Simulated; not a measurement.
# Zr4Rh4, a composed functional: a self-consistent calculation at fixed positions

Program: an electronic-structure code (development build), plane waves with its own PAW datasets. The cell matches entry 1523940 of the Crystallography Open Database, at 1.016 times its volume per atom.

## Input

Lengths are in Å, energies in eV and positions fractional. Keys for the starting density, mixing and convergence are left out.

```yaml
crystal:
  lattice:
    - [6.664258, 0.0, 0.0]
    - [0.0, 4.432787, 0.0]
    - [0.0, 0.0, 5.407799]
  atoms:
    - { symbol: Zr, position: [0.18, 0.25, 0.12] }
    - { symbol: Zr, position: [0.32, 0.75, 0.62] }
    - { symbol: Zr, position: [0.68, 0.25, 0.38] }
    - { symbol: Zr, position: [0.82, 0.75, 0.88] }
    - { symbol: Rh, position: [0.032, 0.25, 0.61] }
    - { symbol: Rh, position: [0.468, 0.75, 0.11] }
    - { symbol: Rh, position: [0.532, 0.25, 0.89] }
    - { symbol: Rh, position: [0.968, 0.75, 0.39] }
kpoints:
  mp_grid: { grid: [2, 3, 2], shift: [0, 0, 0] }
magnetization:
  spin_polarized: false
scf:
  occupations: { method: fermi_dirac }
hamiltonian:
  pseudopotentials: { kind: paw }
  xc: { preset: r2scan0, exx: 0.262 }
basis:
  ecutwfc: 500
```

## Result

The hybrid ran on the mesh above. Its free energy and density were then corrected to a 3×4×4 mesh, by adding the change that an r2SCAN run showed between the two meshes.

- Free energy: -42437.2524 eV per cell, -5304.6565 eV per atom (its zero depends on the PAW datasets)
- Valence electrons: 116
- k-points at the start of the run: 8
- Spin: not polarised

Electrons near each atom are the smooth valence density's integral over a sphere (radii in Å: Zr 1.40, Rh 1.40). The spheres may overlap, only waves up to 11 Å⁻¹ are summed, and the values aren't ionic charges.

| Atom | Electrons |
|---|---|
| Zr 1 | 9.81 |
| Zr 2 | 9.81 |
| Zr 3 | 9.81 |
| Zr 4 | 9.81 |
| Rh 5 | 16.54 |
| Rh 6 | 16.54 |
| Rh 7 | 16.54 |
| Rh 8 | 16.54 |

Long-wave Fourier components of the smooth valence density, as the integral over the cell of the density times exp(-iG·r), in electrons:

| h k l | d, Å | Re | Im |
|---|---|---|---|
| 1 0 1 | 4.199 | -30.5 | 0.00 |
| 1 0 -1 | 4.199 | -30.5 | 0.00 |
| 0 1 1 | 3.428 | 12.1 | 0.00 |
| 0 1 -1 | 3.428 | -12.1 | 0.00 |
| 2 0 0 | 3.332 | 26.4 | 0.00 |
| 1 1 1 | 3.049 | -8.94 | 0.00 |
| 1 1 -1 | 3.049 | -8.94 | 0.00 |
| 1 -1 1 | 3.049 | 8.94 | 0.00 |
| 1 -1 -1 | 3.049 | 8.94 | 0.00 |
| 2 0 1 | 2.837 | -1.17 | 0.00 |
| 2 0 -1 | 2.837 | 1.17 | 0.00 |
| 0 0 2 | 2.704 | 8.46 | 0.00 |
| 2 1 0 | 2.663 | -30.3 | 0.00 |
| 2 -1 0 | 2.663 | 30.3 | 0.00 |

This state isn't known to be the ground state.
